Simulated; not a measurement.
# VF3K, HSE06: a self-consistent calculation at fixed positions

Program: an electronic-structure code (development build), plane waves with its own PAW datasets. The cell is strained, with displaced atoms. It was generated, and needn't be a real material.

## Input

Lengths are in Å, energies in eV and positions fractional. Keys for the starting density, mixing and convergence are left out.

```yaml
crystal:
  lattice:
    - [3.973817, 0.037952, -0.04292]
    - [0.037952, 3.967047, 0.002178]
    - [-0.04292, 0.002178, 3.957798]
  atoms:
    - { symbol: V, position: [0.498422, 0.501075, 0.506433], spin: 2.0 }
    - { symbol: F, position: [0.490386, 0.498802, 0.98758] }
    - { symbol: F, position: [0.98794, 0.519579, 0.501643] }
    - { symbol: F, position: [0.51032, 0.01418, 0.49626] }
    - { symbol: K, position: [0.988387, 0.99749, 0.009322] }
kpoints:
  mp_grid: { grid: [5, 5, 5], shift: [0, 0, 0] }
magnetization:
  spin_polarized: true
scf:
  occupations: { method: fermi_dirac }
hamiltonian:
  pseudopotentials: { kind: paw }
  xc: hse06
basis:
  ecutwfc: 420
```

## Result

- Free energy: -6880.5256 eV per cell, -1376.1051 eV per atom (its zero depends on the PAW datasets)
- Energy extrapolated to zero smearing: -6880.5256 eV per cell
- Valence electrons: 43
- k-points at the start of the run: 63
- Spin: collinear
- Total spin moment of the cell: about 3.0 μB

Electrons near each atom are the smooth valence density's integral over a sphere (radii in Å: V 1.40, F 0.96, K 1.40). The spheres may overlap, only waves up to 11 Å⁻¹ are summed, and the values aren't ionic charges. The spin moments are the program's own, from other spheres that don't overlap.

| Atom | Electrons | Spin moment, μB |
|---|---|---|
| V 1 | 12.95 | 2.10 |
| F 2 | 6.83 | 0.04 |
| F 3 | 6.82 | 0.03 |
| F 4 | 6.83 | 0.04 |
| K 5 | 7.87 | 0.00 |

Long-wave Fourier components of the smooth valence density, as its integral over the cell times exp(-iG·r), in electrons:

| h k l | d, Å | Re | Im |
|---|---|---|---|
| 1 0 0 | 3.973 | -9.81 | 0.86 |
| 0 1 0 | 3.966 | -9.77 | 0.33 |
| 0 0 1 | 3.957 | -9.81 | 0.43 |
| 1 0 -1 | 2.834 | 7.48 | 0.20 |
| 1 1 0 | 2.834 | 7.56 | 1.90 |
| 0 1 1 | 2.803 | 7.41 | -1.40 |
| 0 1 -1 | 2.799 | 7.42 | 1.00 |
| 1 -1 0 | 2.780 | 7.47 | -0.50 |
| 1 0 1 | 2.774 | 7.41 | -1.48 |
| 1 1 -1 | 2.320 | 10.7 | -0.80 |
| 1 -1 -1 | 2.292 | 10.6 | 0.88 |
| 1 1 1 | 2.288 | 10.6 | 0.17 |
| 1 -1 1 | 2.258 | 10.4 | 1.83 |
| 2 0 0 | 1.986 | 20.5 | 1.11 |

This state isn't known to be the ground state. A hybrid can settle in a wrong state on a partly filled d or f shell, so these values are doubtful.
